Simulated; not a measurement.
# Ir4Cu4Bi2, PBE with spin-orbit coupling: a self-consistent calculation at fixed positions

Program: an electronic-structure code (development build), plane waves with its own PAW datasets. The cell is a known structure type with other elements put in, then strained and with its atoms displaced. It was generated, and needn't be a real material.

## Input

Lengths are in Å, energies in eV and positions fractional. Keys for the starting density, mixing and convergence are left out.

```yaml
crystal:
  lattice:
    - [7.162556, -0.074007, -0.045646]
    - [-0.074007, 7.415808, -0.011002]
    - [-0.02239, -0.005397, 3.581085]
  atoms:
    - { symbol: Ir, position: [0.162642, 0.689689, 0.461123] }
    - { symbol: Ir, position: [0.317842, 0.215864, 0.405858] }
    - { symbol: Ir, position: [0.807773, 0.348498, 0.568599] }
    - { symbol: Ir, position: [0.680418, 0.838911, 0.495327] }
    - { symbol: Cu, position: [0.397946, 0.887286, 0.96844] }
    - { symbol: Cu, position: [0.112095, 0.396214, 0.979733] }
    - { symbol: Cu, position: [0.619826, 0.088747, 0.962799] }
    - { symbol: Cu, position: [0.924751, 0.641468, 0.979795] }
    - { symbol: Bi, position: [0.030067, 0.98696, 0.974504] }
    - { symbol: Bi, position: [0.559192, 0.530257, 0.927687] }
kpoints:
  mp_grid: { grid: [3, 3, 5], shift: [0.5, 0.5, 0.0] }
magnetization:
  noncollinear: true
  spin_orbit: true
scf:
  occupations: { method: fermi_dirac, width: 0.01 }
hamiltonian:
  pseudopotentials: { kind: paw_fr }
  xc: pbe
basis:
  ecutwfc: 420
```

## Result

- Free energy: -99239.0012 eV per cell, -9923.9001 eV per atom (its zero depends on the PAW datasets)
- Energy extrapolated to zero smearing: -99238.9987 eV per cell
- Valence electrons: 174
- k-points at the start of the run: 23
- Spin: spinor wavefunctions, with every site's spin moment under 0.01 μB

Electrons near each atom are the smooth valence density's integral over a sphere (radii in Å: Ir 1.40, Cu 1.40, Bi 1.40). The spheres may overlap, only waves up to 11 Å⁻¹ are summed, and the values aren't ionic charges.

| Atom | Electrons |
|---|---|
| Ir 1 | 15.66 |
| Ir 2 | 15.53 |
| Ir 3 | 15.69 |
| Ir 4 | 15.70 |
| Cu 5 | 18.63 |
| Cu 6 | 18.57 |
| Cu 7 | 18.61 |
| Cu 8 | 18.84 |
| Bi 9 | 12.82 |
| Bi 10 | 12.86 |

Long-wave Fourier components of the smooth valence density, as its integral over the cell times exp(-iG·r), in electrons:

| h k l | d, Å | Re | Im |
|---|---|---|---|
| 0 1 0 | 7.415 | 0.29 | 8.60 |
| 1 0 0 | 7.161 | 3.45 | 1.56 |
| 1 -1 0 | 5.204 | -27.0 | -3.34 |
| 1 1 0 | 5.099 | -31.0 | 4.41 |
| 0 2 0 | 3.707 | 0.25 | 8.04 |
| 0 0 1 | 3.581 | 36.2 | 11.5 |
| 2 0 0 | 3.580 | 3.74 | -15.9 |
| 1 -2 0 | 3.320 | -11.9 | 10.9 |
| 1 2 0 | 3.265 | 2.28 | 6.20 |
| 2 -1 0 | 3.250 | 4.70 | -11.0 |
| 0 1 -1 | 3.228 | 5.82 | 7.20 |
| 0 1 1 | 3.220 | 4.38 | 1.43 |
| 1 0 -1 | 3.219 | 15.5 | -1.25 |
| 2 1 0 | 3.199 | -5.61 | 14.1 |

This state isn't known to be the ground state.
